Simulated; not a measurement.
# Ga2SiMn3Dy3, PBEsol: a self-consistent calculation at fixed positions

Program: an electronic-structure code (development build), plane waves with its own PAW datasets. The cell is strained, with displaced atoms. It was generated, and needn't be a real material.

## Input

Lengths are in Å, energies in eV and positions fractional. Keys for the starting density, mixing and convergence are left out.

```yaml
crystal:
  lattice:
    - [6.976604, -0.045253, -0.05426]
    - [-3.527492, 6.071553, 0.091062]
    - [-0.033126, 0.045069, 4.161722]
  atoms:
    - { symbol: Ga, position: [0.329527, 0.655546, 0.951875] }
    - { symbol: Ga, position: [0.677729, 0.347313, 0.945026] }
    - { symbol: Si, position: [0.963147, 0.959986, 0.567932] }
    - { symbol: Mn, position: [0.22652, 0.004731, 0.986521] }
    - { symbol: Mn, position: [0.731802, 0.704275, 0.042804] }
    - { symbol: Mn, position: [0.040612, 0.300883, 0.992186] }
    - { symbol: Dy, position: [0.570428, 0.989313, 0.461617] }
    - { symbol: Dy, position: [0.3653, 0.406319, 0.586342] }
    - { symbol: Dy, position: [0.031356, 0.595425, 0.529532] }
kpoints:
  mp_grid: { grid: [3, 3, 4], shift: [0.0, 0.0, 0.0] }
magnetization:
  spin_polarized: false
scf:
  occupations: { method: tetrahedron }
  lower_state_search: "off"
hamiltonian:
  pseudopotentials: { kind: paw }
  xc: pbesol
basis:
  ecutwfc: 420
```

## Result

- Free energy: -51189.2898 eV per cell, -5687.6989 eV per atom (its zero depends on the PAW datasets)
- Valence electrons: 135
- k-points at the start of the run: 19
- Spin: not polarised

Electrons near each atom are the smooth valence density's integral over a sphere (radii in Å: Ga 1.40, Si 1.40, Mn 1.40, Dy 1.40). The spheres may overlap, only waves up to 11 Å⁻¹ are summed, and the values aren't ionic charges.

| Atom | Electrons |
|---|---|
| Ga 1 | 12.59 |
| Ga 2 | 12.21 |
| Si 3 | 3.26 |
| Mn 4 | 14.27 |
| Mn 5 | 14.32 |
| Mn 6 | 14.49 |
| Dy 7 | 17.93 |
| Dy 8 | 18.16 |
| Dy 9 | 18.10 |

Long-wave Fourier components of the smooth valence density, as its integral over the cell times exp(-iG·r), in electrons:

| h k l | d, Å | Re | Im |
|---|---|---|---|
| 1 -1 0 | 6.076 | -7.63 | 4.10 |
| 0 1 0 | 6.048 | -16.6 | 1.95 |
| 1 0 0 | 6.010 | -4.50 | -11.5 |
| 0 0 1 | 4.161 | 11.4 | 13.3 |
| 1 -2 0 | 3.510 | -9.63 | -2.12 |
| 2 -1 0 | 3.488 | 1.38 | -8.28 |
| 1 -1 -1 | 3.472 | 13.7 | -8.08 |
| 1 1 0 | 3.471 | -15.3 | 3.89 |
| 0 1 1 | 3.462 | 6.71 | -15.5 |
| 1 0 -1 | 3.425 | -2.76 | 2.83 |
| 1 0 1 | 3.416 | 18.8 | 1.92 |
| 1 -1 1 | 3.395 | 15.5 | -3.35 |
| 0 1 -1 | 3.394 | -5.89 | 9.88 |
| 2 -2 0 | 3.038 | 7.15 | -3.76 |

This state isn't known to be the ground state.
